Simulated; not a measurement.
# Zn17O18, r2SCAN: a self-consistent calculation at fixed positions

Program: an electronic-structure code (development build), plane waves with its own PAW datasets. The cell is a crystal's, with a point defect. It was generated, and needn't be a real material.

## Input

Lengths are in Å, energies in eV and positions fractional. Keys for the starting density, mixing and convergence are left out.

```yaml
crystal:
  lattice:
    - [9.8095012, 0.0, 0.0]
    - [-4.9047506, 8.49527724, 0.0]
    - [0.0, 0.0, 5.28078148]
  atoms:
    - { symbol: Zn, position: [0.111111111, 0.222222222, 0.0] }
    - { symbol: Zn, position: [0.111111111, 0.555555556, 0.0] }
    - { symbol: Zn, position: [0.444444444, 0.888888889, 0.0] }
    - { symbol: Zn, position: [0.444444444, 0.222222222, 0.0] }
    - { symbol: Zn, position: [0.444444444, 0.555555556, 0.0] }
    - { symbol: Zn, position: [0.777777778, 0.888888889, 0.0] }
    - { symbol: Zn, position: [0.777777778, 0.222222222, 0.0] }
    - { symbol: Zn, position: [0.777777778, 0.555555556, 0.0] }
    - { symbol: Zn, position: [0.222222222, 0.777777778, 0.5] }
    - { symbol: Zn, position: [0.222222222, 0.111111111, 0.5] }
    - { symbol: Zn, position: [0.222222222, 0.444444444, 0.5] }
    - { symbol: Zn, position: [0.555555556, 0.777777778, 0.5] }
    - { symbol: Zn, position: [0.555555556, 0.111111111, 0.5] }
    - { symbol: Zn, position: [0.555555556, 0.444444444, 0.5] }
    - { symbol: Zn, position: [0.888888889, 0.777777778, 0.5] }
    - { symbol: Zn, position: [0.888888889, 0.111111111, 0.5] }
    - { symbol: Zn, position: [0.888888889, 0.444444444, 0.5] }
    - { symbol: O, position: [0.111111111, 0.888888889, 0.389340738], spin: 0.25 }
    - { symbol: O, position: [0.111111111, 0.222222222, 0.379] }
    - { symbol: O, position: [0.111111111, 0.555555556, 0.379] }
    - { symbol: O, position: [0.444444444, 0.888888889, 0.379] }
    - { symbol: O, position: [0.444444444, 0.222222222, 0.379] }
    - { symbol: O, position: [0.444444444, 0.555555556, 0.379] }
    - { symbol: O, position: [0.777777778, 0.888888889, 0.379] }
    - { symbol: O, position: [0.777777778, 0.222222222, 0.379] }
    - { symbol: O, position: [0.777777778, 0.555555556, 0.379] }
    - { symbol: O, position: [0.225266542, 0.774733458, 0.875684736], spin: 0.25 }
    - { symbol: O, position: [0.225266542, 0.117199751, 0.875684736], spin: 0.25 }
    - { symbol: O, position: [0.222222222, 0.444444444, 0.879] }
    - { symbol: O, position: [0.555555556, 0.777777778, 0.879] }
    - { symbol: O, position: [0.555555556, 0.111111111, 0.879] }
    - { symbol: O, position: [0.555555556, 0.444444444, 0.879] }
    - { symbol: O, position: [0.882800249, 0.774733458, 0.875684736], spin: 0.25 }
    - { symbol: O, position: [0.888888889, 0.111111111, 0.879] }
    - { symbol: O, position: [0.888888889, 0.444444444, 0.879] }
kpoints:
  mp_grid: { grid: [2, 2, 4], shift: [0.0, 0.0, 0.5] }
magnetization:
  spin_polarized: true
scf:
  occupations: { method: gaussian, width: 0.063 }
hamiltonian:
  pseudopotentials: { kind: paw }
  xc: r2scan
basis:
  ecutwfc: 500
total_charge: -1
```

## Result

- Free energy: -66770.2852 eV per cell, -1907.7224 eV per atom (its zero depends on the PAW datasets)
- Energy extrapolated to zero smearing: -66770.2751 eV per cell
- Valence electrons: 313
- k-points at the start of the run: 4
- Spin: collinear

Electrons near each atom are the smooth valence density's integral over a sphere (radii in Å: Zn 1.40, O 0.95). The spheres may overlap, only waves up to 11 Å⁻¹ are summed, and the values aren't ionic charges. The spin moments are the program's own, from other spheres that don't overlap.

| Atom | Electrons | Spin moment, μB |
|---|---|---|
| Zn 1 | 11.73 | 0.01 |
| Zn 2 | 11.73 | 0.01 |
| Zn 3 | 11.73 | 0.01 |
| Zn 4 | 11.73 | 0.01 |
| Zn 5 | 11.71 | 0.00 |
| Zn 6 | 11.73 | 0.01 |
| Zn 7 | 11.73 | 0.00 |
| Zn 8 | 11.73 | 0.01 |
| Zn 9 | 11.72 | 0.02 |
| Zn 10 | 11.72 | 0.02 |
| Zn 11 | 11.71 | 0.00 |
| Zn 12 | 11.71 | 0.00 |
| Zn 13 | 11.71 | 0.00 |
| Zn 14 | 11.71 | 0.00 |
| Zn 15 | 11.72 | 0.02 |
| Zn 16 | 11.71 | 0.00 |
| Zn 17 | 11.71 | 0.00 |
| O 18 | 5.60 | 0.35 |
| O 19 | 5.74 | 0.01 |
| O 20 | 5.74 | 0.01 |
| O 21 | 5.74 | 0.01 |
| O 22 | 5.74 | 0.01 |
| O 23 | 5.74 | 0.00 |
| O 24 | 5.74 | 0.01 |
| O 25 | 5.74 | 0.00 |
| O 26 | 5.74 | 0.01 |
| O 27 | 5.64 | 0.14 |
| O 28 | 5.64 | 0.14 |
| O 29 | 5.74 | 0.02 |
| O 30 | 5.74 | 0.02 |
| O 31 | 5.74 | 0.00 |
| O 32 | 5.74 | 0.02 |
| O 33 | 5.64 | 0.14 |
| O 34 | 5.74 | 0.00 |
| O 35 | 5.74 | 0.00 |

Long-wave Fourier components of the smooth valence density, as its integral over the cell times exp(-iG·r), in electrons:

| h k l | d, Å | Re | Im |
|---|---|---|---|
| 0 1 0 | 8.495 | -8.89 | -7.26 |
| 1 0 0 | 8.495 | -8.89 | 7.26 |
| 1 -1 0 | 8.495 | -1.84 | 11.3 |
| 0 0 1 | 5.281 | -10.6 | 0.67 |
| 1 1 0 | 4.905 | -10.6 | 0.00 |
| 1 -2 0 | 4.905 | 5.32 | 9.21 |
| 2 -1 0 | 4.905 | 5.32 | 9.21 |
| 0 1 1 | 4.485 | -8.21 | -6.50 |
| 0 1 -1 | 4.485 | -7.72 | -6.67 |
| 1 0 1 | 4.485 | -7.72 | 6.67 |
| 1 0 -1 | 4.485 | -8.21 | 6.50 |
| 1 -1 1 | 4.485 | -1.53 | 10.4 |
| 1 -1 -1 | 4.485 | -1.91 | 10.0 |
| 0 2 0 | 4.248 | -2.31 | -9.94 |

This state isn't known to be the ground state.
